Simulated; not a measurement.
# H2Zr2C, r2SCAN: a self-consistent calculation at fixed positions

Program: an electronic-structure code (development build), plane waves with its own PAW datasets. The cell is a known structure type with other elements put in, then strained and with its atoms displaced. It was generated, and needn't be a real material.

## Input

Lengths are in Å, energies in eV and positions fractional. Keys for the starting density, mixing and convergence are left out.

```yaml
crystal:
  lattice:
    - [1.671668, 2.868017, 0.004788]
    - [-1.640351, 2.849936, 0.017496]
    - [-0.02085, 0.021107, 5.376016]
  atoms:
    - { symbol: H, position: [0.327299, 0.342893, 0.621687] }
    - { symbol: H, position: [0.609704, 0.747134, 0.423961] }
    - { symbol: Zr, position: [0.400609, 0.282378, 0.210185] }
    - { symbol: Zr, position: [0.653364, 0.737722, 0.788734] }
    - { symbol: C, position: [0.023545, 0.031586, 0.981736] }
kpoints:
  mp_grid: { grid: [6, 6, 4], shift: [0.0, 0.0, 0.5] }
magnetization:
  spin_polarized: false
scf:
  occupations: { method: fermi_dirac }
  lower_state_search: "off"
hamiltonian:
  pseudopotentials: { kind: paw }
  xc: r2scan
basis:
  ecutwfc: 500
```

## Result

- Free energy: -8676.6326 eV per cell, -1735.3265 eV per atom (its zero depends on the PAW datasets)
- Energy extrapolated to zero smearing: -8676.6194 eV per cell
- Valence electrons: 30
- k-points at the start of the run: 72
- Spin: not polarised

Electrons near each atom are the smooth valence density's integral over a sphere (radii in Å: H 0.66, Zr 1.40, C 1.06). The spheres may overlap, only waves up to 11 Å⁻¹ are summed, and the values aren't ionic charges.

| Atom | Electrons |
|---|---|
| H 1 | 0.73 |
| H 2 | 0.74 |
| Zr 3 | 10.40 |
| Zr 4 | 10.59 |
| C 5 | 4.17 |

Long-wave Fourier components of the smooth valence density, as its integral over the cell times exp(-iG·r), in electrons:

| h k l | d, Å | Re | Im |
|---|---|---|---|
| 0 0 1 | 5.376 | 6.64 | 0.64 |
| 1 0 0 | 2.880 | -6.37 | 0.81 |
| 1 1 0 | 2.859 | -5.22 | 0.82 |
| 0 1 0 | 2.852 | 0.40 | -0.22 |
| 0 0 2 | 2.688 | -6.54 | 0.30 |
| 1 0 -1 | 2.541 | 6.89 | -1.34 |
| 1 0 1 | 2.535 | -4.88 | 1.38 |
| 1 1 1 | 2.532 | 7.64 | -1.80 |
| 0 1 1 | 2.531 | -6.48 | -0.04 |
| 1 1 -1 | 2.516 | -5.45 | 1.22 |
| 0 1 -1 | 2.509 | 10.2 | -1.15 |
| 1 0 -2 | 1.968 | 7.22 | -1.20 |
| 0 1 2 | 1.967 | -1.71 | 0.68 |
| 1 1 2 | 1.966 | 7.11 | -1.60 |

This state isn't known to be the ground state.
